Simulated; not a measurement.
# Sb4Mn4Eu2, PBE +U: a self-consistent calculation at fixed positions

Program: an electronic-structure code (development build), plane waves with its own PAW datasets. The cell matches entry 1525185 of the Crystallography Open Database, at 0.983 times its volume per atom.

## Input

Lengths are in Å, energies in eV and positions fractional. Keys for the starting density, mixing and convergence are left out.

```yaml
crystal:
  lattice:
    - [2.27181269, 3.93489888, 0.0]
    - [-2.27181269, 3.93489888, 7.61579221]
    - [4.54362538, 0.0, 7.61579221]
  atoms:
    - { symbol: Sb, position: [0.37, 0.2967, 0.9633] }
    - { symbol: Sb, position: [0.87, 0.7967, 0.4633] }
    - { symbol: Sb, position: [0.13, 0.2033, 0.5367] }
    - { symbol: Sb, position: [0.63, 0.7033, 0.0367] }
    - { symbol: Mn, position: [0.19, 0.4767, 0.1433], spin: 4.5 }
    - { symbol: Mn, position: [0.69, 0.9767, 0.6433], spin: 4.5 }
    - { symbol: Mn, position: [0.31, 0.0233, 0.3567], spin: 4.5 }
    - { symbol: Mn, position: [0.81, 0.5233, 0.8567], spin: 4.5 }
    - { symbol: Eu, position: [0.0, 0.0, 0.0], spin: 7.0 }
    - { symbol: Eu, position: [0.5, 0.5, 0.5], spin: 7.0 }
kpoints:
  mp_grid: { grid: [4, 3, 3], shift: [0.5, 0.5, 0.5] }
magnetization:
  spin_polarized: true
scf:
  occupations: { method: methfessel_paxton, width: 0.1339 }
hamiltonian:
  pseudopotentials: { kind: paw }
  xc: pbe
  hubbard:
    projectors: all-electron-ortho-atomic
    sites:
      - { species: Eu, l: f, u: 3.39, j: 0.93 }
      - { species: Mn, l: d, u: 1.84, j: 0.74 }
basis:
  ecutwfc: 420
```

## Result

- Free energy: -59067.6487 eV per cell, -5906.7649 eV per atom (its zero depends on the PAW datasets)
- Energy extrapolated to zero smearing: -59067.6496 eV per cell
- Valence electrons: 154
- k-points at the start of the run: 18 (the crystal's symmetry wasn't imposed)
- Spin: collinear
- Total spin moment of the cell: about 14.0 μB

Electrons near each atom are the smooth valence density's integral over a sphere (radii in Å: Sb 1.40, Mn 1.40, Eu 1.40). The spheres may overlap, only waves up to 11 Å⁻¹ are summed, and the values aren't ionic charges. The spin moments are the program's own, from other spheres that don't overlap.

| Atom | Electrons | Spin moment, μB |
|---|---|---|
| Sb 1 | 13.30 | -0.01 |
| Sb 2 | 13.30 | -0.01 |
| Sb 3 | 13.30 | -0.02 |
| Sb 4 | 13.30 | -0.02 |
| Mn 5 | 13.98 | 4.14 |
| Mn 6 | 13.98 | 4.14 |
| Mn 7 | 13.99 | -4.16 |
| Mn 8 | 13.99 | -4.16 |
| Eu 9 | 14.83 | 6.90 |
| Eu 10 | 14.83 | 6.90 |

Long-wave Fourier components of the smooth valence density, as its integral over the cell times exp(-iG·r), in electrons:

| h k l | d, Å | Re | Im |
|---|---|---|---|
| 0 1 1 | 7.616 | -13.8 | -0.02 |
| 1 1 0 | 3.935 | -21.5 | -0.01 |
| 0 1 -1 | 3.935 | -21.6 | 0.01 |
| 1 0 1 | 3.935 | -21.5 | 0.01 |
| 0 2 2 | 3.808 | -15.9 | -0.01 |
| 1 0 -1 | 3.496 | 31.4 | 0.00 |
| 1 2 1 | 3.496 | 47.7 | -0.01 |
| 0 0 2 | 3.496 | 47.7 | -0.01 |
| 1 -1 0 | 3.496 | 47.7 | 0.01 |
| 0 2 0 | 3.496 | 31.4 | 0.00 |
| 1 1 2 | 3.496 | 31.4 | 0.00 |
| 1 -1 -2 | 2.736 | 2.98 | 0.01 |
| 1 3 2 | 2.736 | 63.1 | 0.01 |
| 1 -2 -1 | 2.736 | 63.1 | -0.01 |

This state isn't known to be the ground state.
